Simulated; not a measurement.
# BRh3Li, a composed functional: a self-consistent calculation at fixed positions

Program: an electronic-structure code (development build), plane waves with its own PAW datasets. The cell is disordered. It was generated, and needn't be a real material.

## Input

Lengths are in Å, energies in eV and positions fractional. Keys for the starting density, mixing and convergence are left out.

```yaml
crystal:
  lattice:
    - [3.393874, -0.078841, 0.288211]
    - [-0.21104, 4.319948, -0.482623]
    - [-0.608069, 0.195912, 4.303243]
  atoms:
    - { symbol: B, position: [0.831057, 0.621127, 0.742165] }
    - { symbol: Rh, position: [0.529947, 0.52332, 0.308002] }
    - { symbol: Rh, position: [0.760404, 0.052692, 0.533788] }
    - { symbol: Rh, position: [0.139616, 0.919209, 0.087722] }
    - { symbol: Li, position: [0.311579, 0.35514, 0.795268] }
kpoints:
  mp_grid: { grid: [5, 4, 4], shift: [0.5, 0.0, 0.0] }
magnetization:
  spin_polarized: false
scf:
  occupations: { method: fermi_dirac }
  lower_state_search: "off"
hamiltonian:
  pseudopotentials: { kind: paw }
  xc: { exchange: r2scan, correlation: pbe }
basis:
  ecutwfc: 500
```

## Result

- Free energy: -19603.6659 eV per cell, -3920.7332 eV per atom (its zero depends on the PAW datasets)
- Energy extrapolated to zero smearing: -19603.5909 eV per cell
- Valence electrons: 57
- k-points at the start of the run: 42
- Spin: not polarised

Electrons near each atom are the smooth valence density's integral over a sphere (radii in Å: B 1.15, Rh 1.40, Li 1.40). The spheres may overlap, only waves up to 11 Å⁻¹ are summed, and the values aren't ionic charges.

| Atom | Electrons |
|---|---|
| B 1 | 2.83 |
| Rh 2 | 16.48 |
| Rh 3 | 16.50 |
| Rh 4 | 16.40 |
| Li 5 | 3.88 |

Long-wave Fourier components of the smooth valence density, as its integral over the cell times exp(-iG·r), in electrons:

| h k l | d, Å | Re | Im |
|---|---|---|---|
| 0 0 1 | 4.335 | -5.97 | -12.5 |
| 0 1 0 | 4.329 | 8.28 | 3.72 |
| 1 0 0 | 3.389 | -3.21 | 4.41 |
| 0 1 -1 | 3.165 | -3.98 | 1.82 |
| 0 1 1 | 2.971 | 7.01 | 11.8 |
| 1 -1 0 | 2.785 | 11.3 | -1.25 |
| 1 0 -1 | 2.754 | 11.8 | -23.1 |
| 1 0 1 | 2.594 | 4.25 | -10.9 |
| 1 1 0 | 2.566 | 19.1 | 3.34 |
| 1 -1 -1 | 2.354 | 6.79 | -7.29 |
| 1 -1 1 | 2.333 | -5.11 | -21.7 |
| 1 1 -1 | 2.294 | 7.14 | 3.50 |
| 0 0 2 | 2.167 | 2.86 | -4.05 |
| 0 2 0 | 2.165 | 16.6 | 0.54 |

This state isn't known to be the ground state.
